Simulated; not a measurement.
# Nd4SnZn10, PBE: a self-consistent calculation at fixed positions

Program: an electronic-structure code (development build), plane waves with its own PAW datasets. The cell is a crystal's, with a point defect. It was generated, and needn't be a real material.

## Input

Lengths are in Å, energies in eV and positions fractional. Keys for the starting density, mixing and convergence are left out.

```yaml
crystal:
  lattice:
    - [4.337482, -0.016999, -0.004792]
    - [2.200279, -8.068061, -0.052288]
    - [0.009763, -0.054794, -8.897501]
  atoms:
    - { symbol: Nd, position: [0.806396, 0.392187, 0.751295] }
    - { symbol: Nd, position: [0.199033, 0.580197, 0.261922] }
    - { symbol: Nd, position: [0.983033, 0.010561, 0.996815] }
    - { symbol: Nd, position: [0.990141, 0.980922, 0.526091] }
    - { symbol: Sn, position: [0.541128, 0.892932, 0.21628] }
    - { symbol: Zn, position: [0.181022, 0.628589, 0.885921] }
    - { symbol: Zn, position: [0.825624, 0.39065, 0.369441] }
    - { symbol: Zn, position: [0.805168, 0.372843, 0.145562] }
    - { symbol: Zn, position: [0.17163, 0.627872, 0.579735] }
    - { symbol: Zn, position: [0.356068, 0.294911, 0.003357] }
    - { symbol: Zn, position: [0.658937, 0.704482, 0.453381] }
    - { symbol: Zn, position: [0.647078, 0.697252, 0.0204] }
    - { symbol: Zn, position: [0.326006, 0.288294, 0.523712] }
    - { symbol: Zn, position: [0.610306, 0.781151, 0.743042] }
    - { symbol: Zn, position: [0.407931, 0.209875, 0.252739] }
kpoints:
  mp_grid: { grid: [4, 3, 2], shift: [0.5, 0.5, 0.0] }
magnetization:
  spin_polarized: false
scf:
  occupations: { method: fermi_dirac }
  lower_state_search: "off"
hamiltonian:
  pseudopotentials: { kind: paw }
  xc: pbe
basis:
  ecutwfc: 420
```

## Result

- Free energy: -68533.9189 eV per cell, -4568.9279 eV per atom (its zero depends on the PAW datasets)
- Energy extrapolated to zero smearing: -68532.6525 eV per cell
- Valence electrons: 190
- k-points at the start of the run: 12
- Spin: not polarised

Electrons near each atom are the smooth valence density's integral over a sphere (radii in Å: Nd 1.40, Sn 1.40, Zn 1.40). The spheres may overlap, only waves up to 11 Å⁻¹ are summed, and the values aren't ionic charges.

| Atom | Electrons |
|---|---|
| Nd 1 | 11.53 |
| Nd 2 | 11.68 |
| Nd 3 | 11.53 |
| Nd 4 | 11.48 |
| Sn 5 | 12.61 |
| Zn 6 | 11.33 |
| Zn 7 | 11.79 |
| Zn 8 | 11.83 |
| Zn 9 | 11.42 |
| Zn 10 | 11.39 |
| Zn 11 | 11.56 |
| Zn 12 | 11.56 |
| Zn 13 | 11.32 |
| Zn 14 | 11.22 |
| Zn 15 | 11.50 |

Long-wave Fourier components of the smooth valence density, as its integral over the cell times exp(-iG·r), in electrons:

| h k l | d, Å | Re | Im |
|---|---|---|---|
| 0 0 1 | 8.897 | -0.34 | -18.2 |
| 0 1 0 | 8.059 | -26.0 | 7.78 |
| 0 1 1 | 6.010 | -12.1 | -4.09 |
| 0 1 -1 | 5.937 | 19.6 | 0.01 |
| 0 0 2 | 4.449 | 11.0 | -4.63 |
| 1 1 0 | 4.197 | -14.0 | -2.34 |
| 1 0 0 | 4.180 | -6.97 | 4.90 |
| 0 2 0 | 4.029 | -23.0 | 9.31 |
| 0 1 2 | 3.915 | 3.17 | -7.73 |
| 0 1 -2 | 3.874 | 11.1 | 9.93 |
| 1 1 1 | 3.803 | -0.91 | 9.23 |
| 1 1 -1 | 3.788 | 5.28 | -13.4 |
| 1 0 -1 | 3.785 | -8.50 | -9.50 |
| 1 0 1 | 3.782 | -3.21 | 14.9 |

This state isn't known to be the ground state.
